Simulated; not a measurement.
# ZrRbCl6, PBE: a self-consistent calculation at fixed positions

Program: an electronic-structure code (development build), plane waves with its own PAW datasets. The cell is a crystal's, with a point defect. It was generated, and needn't be a real material.

## Input

Lengths are in Å, energies in eV and positions fractional. Keys for the starting density, mixing and convergence are left out.

```yaml
crystal:
  lattice:
    - [-0.006882, 5.234109, 5.159259]
    - [5.012379, 0.084075, 5.068301]
    - [5.047086, 5.177859, 0.049368]
  atoms:
    - { symbol: Zr, position: [0.991524, 0.999371, 0.002406] }
    - { symbol: Rb, position: [0.750811, 0.742289, 0.74894] }
    - { symbol: Cl, position: [0.754266, 0.245432, 0.238362] }
    - { symbol: Cl, position: [0.232502, 0.761601, 0.24555] }
    - { symbol: Cl, position: [0.241046, 0.762326, 0.758624] }
    - { symbol: Cl, position: [0.756925, 0.238576, 0.760186] }
    - { symbol: Cl, position: [0.238013, 0.240994, 0.765865] }
    - { symbol: Cl, position: [0.765072, 0.752971, 0.23458] }
kpoints:
  mp_grid: { grid: [3, 3, 3], shift: [0.0, 0.0, 0.0] }
magnetization:
  spin_polarized: false
scf:
  occupations: { method: tetrahedron }
  lower_state_search: "off"
hamiltonian:
  pseudopotentials: { kind: paw }
  xc: pbe
total_charge: -2
basis:
  ecutwfc: 420
```

## Result

- Free energy: -13935.1554 eV per cell, -1741.8944 eV per atom (its zero depends on the PAW datasets)
- Valence electrons: 65
- k-points at the start of the run: 14
- Spin: not polarised

Electrons near each atom are the smooth valence density's integral over a sphere (radii in Å: Zr 1.40, Rb 1.40, Cl 1.28). The spheres may overlap, only waves up to 11 Å⁻¹ are summed, and the values aren't ionic charges.

| Atom | Electrons |
|---|---|
| Zr 1 | 10.35 |
| Rb 2 | 7.46 |
| Cl 3 | 6.32 |
| Cl 4 | 6.30 |
| Cl 5 | 6.32 |
| Cl 6 | 6.31 |
| Cl 7 | 6.30 |
| Cl 8 | 6.32 |

Long-wave Fourier components of the smooth valence density, as its integral over the cell times exp(-iG·r), in electrons:

| h k l | d, Å | Re | Im |
|---|---|---|---|
| 1 0 0 | 5.941 | 12.1 | 7.45 |
| 1 1 1 | 5.930 | 11.7 | -6.54 |
| 0 0 1 | 5.856 | 12.0 | 6.76 |
| 0 1 0 | 5.802 | 11.1 | 6.89 |
| 1 0 1 | 5.162 | 13.9 | 0.32 |
| 1 1 0 | 5.088 | 13.8 | 0.39 |
| 0 1 1 | 5.033 | 13.8 | -0.31 |
| 2 1 1 | 3.674 | 3.43 | 0.64 |
| 1 1 2 | 3.614 | 3.38 | 0.49 |
| 1 -1 0 | 3.594 | 3.41 | -0.81 |
| 1 0 -1 | 3.593 | 3.46 | 0.91 |
| 0 1 -1 | 3.575 | 3.39 | -0.28 |
| 1 2 1 | 3.563 | 3.32 | 0.93 |
| 2 1 2 | 3.128 | 5.48 | 4.89 |

This state isn't known to be the ground state.
